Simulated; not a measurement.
# Cs2Lu2Cd2Te6, a composed functional: a self-consistent calculation at fixed positions

Program: an electronic-structure code (development build), plane waves with its own PAW datasets. The cell is a slab in vacuum. It was generated, and needn't be a real material.

## Input

Lengths are in Å, energies in eV and positions fractional. Keys for the starting density, mixing and convergence are left out.

```yaml
crystal:
  lattice:
    - [11.488511, 0.0, 0.0]
    - [-0.237912, 4.419103, 0.0]
    - [0.0, 0.0, 17.999715]
  atoms:
    - { symbol: Cs, position: [0.261851, 0.870239, 0.157111] }
    - { symbol: Cs, position: [0.791613, 0.51475, 0.130003] }
    - { symbol: Lu, position: [0.489073, 0.481803, 0.37177] }
    - { symbol: Lu, position: [0.008726, 0.399447, 0.367676] }
    - { symbol: Cd, position: [0.265204, 0.950813, 0.413987] }
    - { symbol: Cd, position: [0.733627, 0.902871, 0.326093] }
    - { symbol: Te, position: [0.46996, 0.347077, 0.033588] }
    - { symbol: Te, position: [0.942102, 0.9156, 0.282299] }
    - { symbol: Te, position: [0.538243, 0.919048, 0.272282] }
    - { symbol: Te, position: [0.022892, 0.415611, 0.036179] }
    - { symbol: Te, position: [0.223476, 0.401006, 0.305852] }
    - { symbol: Te, position: [0.74635, 0.413452, 0.440484] }
kpoints:
  mp_grid: { grid: [2, 4, 1], shift: [0.5, 0.0, 0.0] }
magnetization:
  spin_polarized: false
scf:
  occupations: { method: fermi_dirac }
  lower_state_search: "off"
hamiltonian:
  pseudopotentials: { kind: paw }
  xc: { exchange: { rpbe: 0.11, slater: 0.89 }, correlation: pbe }
basis:
  ecutwfc: 420
```

## Result

- Free energy: -96752.5319 eV per cell, -8062.7110 eV per atom (its zero depends on the PAW datasets)
- Energy extrapolated to zero smearing: -96752.3261 eV per cell
- Valence electrons: 204
- k-points at the start of the run: 4
- Spin: not polarised

Electrons near each atom are the smooth valence density's integral over a sphere (radii in Å: Cs 1.40, Lu 1.40, Cd 1.40, Te 1.40). The spheres may overlap, only waves up to 11 Å⁻¹ are summed, and the values aren't ionic charges.

| Atom | Electrons |
|---|---|
| Cs 1 | 6.67 |
| Cs 2 | 6.68 |
| Lu 3 | 22.76 |
| Lu 4 | 22.92 |
| Cd 5 | 18.66 |
| Cd 6 | 18.99 |
| Te 7 | 13.87 |
| Te 8 | 14.32 |
| Te 9 | 14.31 |
| Te 10 | 13.93 |
| Te 11 | 14.21 |
| Te 12 | 14.05 |

Long-wave Fourier components of the smooth valence density, as its integral over the cell times exp(-iG·r), in electrons:

| h k l | d, Å | Re | Im |
|---|---|---|---|
| 0 0 1 | 18.000 | -43.5 | -135 |
| 1 0 0 | 11.472 | -0.60 | 0.89 |
| 1 0 1 | 9.674 | 5.89 | -5.59 |
| 1 0 -1 | 9.674 | -0.38 | -4.49 |
| 0 0 2 | 9.000 | -10.1 | 81.6 |
| 1 0 2 | 7.081 | -3.28 | -9.76 |
| 1 0 -2 | 7.081 | -0.68 | -5.36 |
| 0 0 3 | 6.000 | 82.7 | -47.3 |
| 2 0 0 | 5.736 | 18.5 | 3.32 |
| 2 0 1 | 5.465 | 24.6 | -5.69 |
| 2 0 -1 | 5.465 | 23.9 | 11.9 |
| 1 0 3 | 5.317 | -7.51 | 0.03 |
| 1 0 -3 | 5.317 | 11.8 | -2.00 |
| 2 0 2 | 4.837 | 7.87 | 8.19 |

This state isn't known to be the ground state.
